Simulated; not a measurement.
# Mo4Se8Ga, a composed functional: a self-consistent calculation at fixed positions

Program: an electronic-structure code (development build), plane waves with its own PAW datasets. The cell is disordered. It was generated, and needn't be a real material.

## Input

Lengths are in Å, energies in eV and positions fractional. Keys for the starting density, mixing and convergence are left out.

```yaml
crystal:
  lattice:
    - [6.818593, 0.19317, -0.380697]
    - [-0.234926, 6.718875, -1.026742]
    - [0.286744, 0.645022, 6.059152]
  atoms:
    - { symbol: Mo, position: [0.783776, 0.598599, 0.431472] }
    - { symbol: Mo, position: [0.519102, 0.897649, 0.694593] }
    - { symbol: Mo, position: [0.797822, 0.147361, 0.325359] }
    - { symbol: Mo, position: [0.303052, 0.560075, 0.929454] }
    - { symbol: Se, position: [0.36041, 0.147361, 0.360195] }
    - { symbol: Se, position: [0.104754, 0.952658, 0.610087] }
    - { symbol: Se, position: [0.780263, 0.576777, 0.953233] }
    - { symbol: Se, position: [0.584536, 0.316653, 0.695124] }
    - { symbol: Se, position: [0.544788, 0.841731, 0.161045] }
    - { symbol: Se, position: [0.100408, 0.192321, 0.000113] }
    - { symbol: Se, position: [0.082191, 0.344429, 0.602743] }
    - { symbol: Se, position: [0.034035, 0.824464, 0.155213] }
    - { symbol: Ga, position: [0.326517, 0.6046, 0.405431] }
kpoints:
  mp_grid: { grid: [3, 3, 3], shift: [0.0, 0.0, 0.0] }
magnetization:
  spin_polarized: false
scf:
  occupations: { method: fermi_dirac }
  lower_state_search: "off"
hamiltonian:
  pseudopotentials: { kind: paw }
  xc:
    exchange: { pbe: { weight: 1.0, kappa: 0.608, mu: 0.2043 } }
    correlation: lda
basis:
  ecutwfc: 420
```

## Result

- Free energy: -67722.2898 eV per cell, -5209.4069 eV per atom (its zero depends on the PAW datasets)
- Energy extrapolated to zero smearing: -67721.9939 eV per cell
- Valence electrons: 197
- k-points at the start of the run: 14
- Spin: not polarised

Electrons near each atom are the smooth valence density's integral over a sphere (radii in Å: Mo 1.40, Se 1.40, Ga 1.40). The spheres may overlap, only waves up to 11 Å⁻¹ are summed, and the values aren't ionic charges.

| Atom | Electrons |
|---|---|
| Mo 1 | 12.26 |
| Mo 2 | 12.24 |
| Mo 3 | 12.24 |
| Mo 4 | 12.27 |
| Se 5 | 14.97 |
| Se 6 | 14.89 |
| Se 7 | 14.90 |
| Se 8 | 14.99 |
| Se 9 | 15.04 |
| Se 10 | 14.92 |
| Se 11 | 15.07 |
| Se 12 | 14.98 |
| Ga 13 | 11.87 |

Long-wave Fourier components of the smooth valence density, as the integral over the cell of the density times exp(-iG·r), in electrons:

| h k l | d, Å | Re | Im |
|---|---|---|---|
| 1 0 0 | 6.832 | 1.71 | -10.3 |
| 0 1 0 | 6.793 | 1.81 | 1.98 |
| 0 0 1 | 6.093 | -12.0 | -5.43 |
| 1 1 0 | 4.821 | -5.70 | -20.4 |
| 1 -1 0 | 4.813 | 10.7 | -1.83 |
| 0 1 -1 | 4.646 | -22.2 | 32.5 |
| 1 0 -1 | 4.559 | 3.91 | 7.27 |
| 1 0 1 | 4.535 | 9.75 | 3.22 |
| 0 1 1 | 4.433 | 9.74 | 1.17 |
| 1 1 -1 | 3.851 | -11.4 | -10.0 |
| 1 -1 1 | 3.833 | 13.6 | 6.85 |
| 1 -1 -1 | 3.724 | 6.50 | 7.16 |
| 1 1 1 | 3.714 | 3.70 | -2.45 |
| 2 0 0 | 3.416 | 6.82 | -18.2 |

This state isn't known to be the ground state.
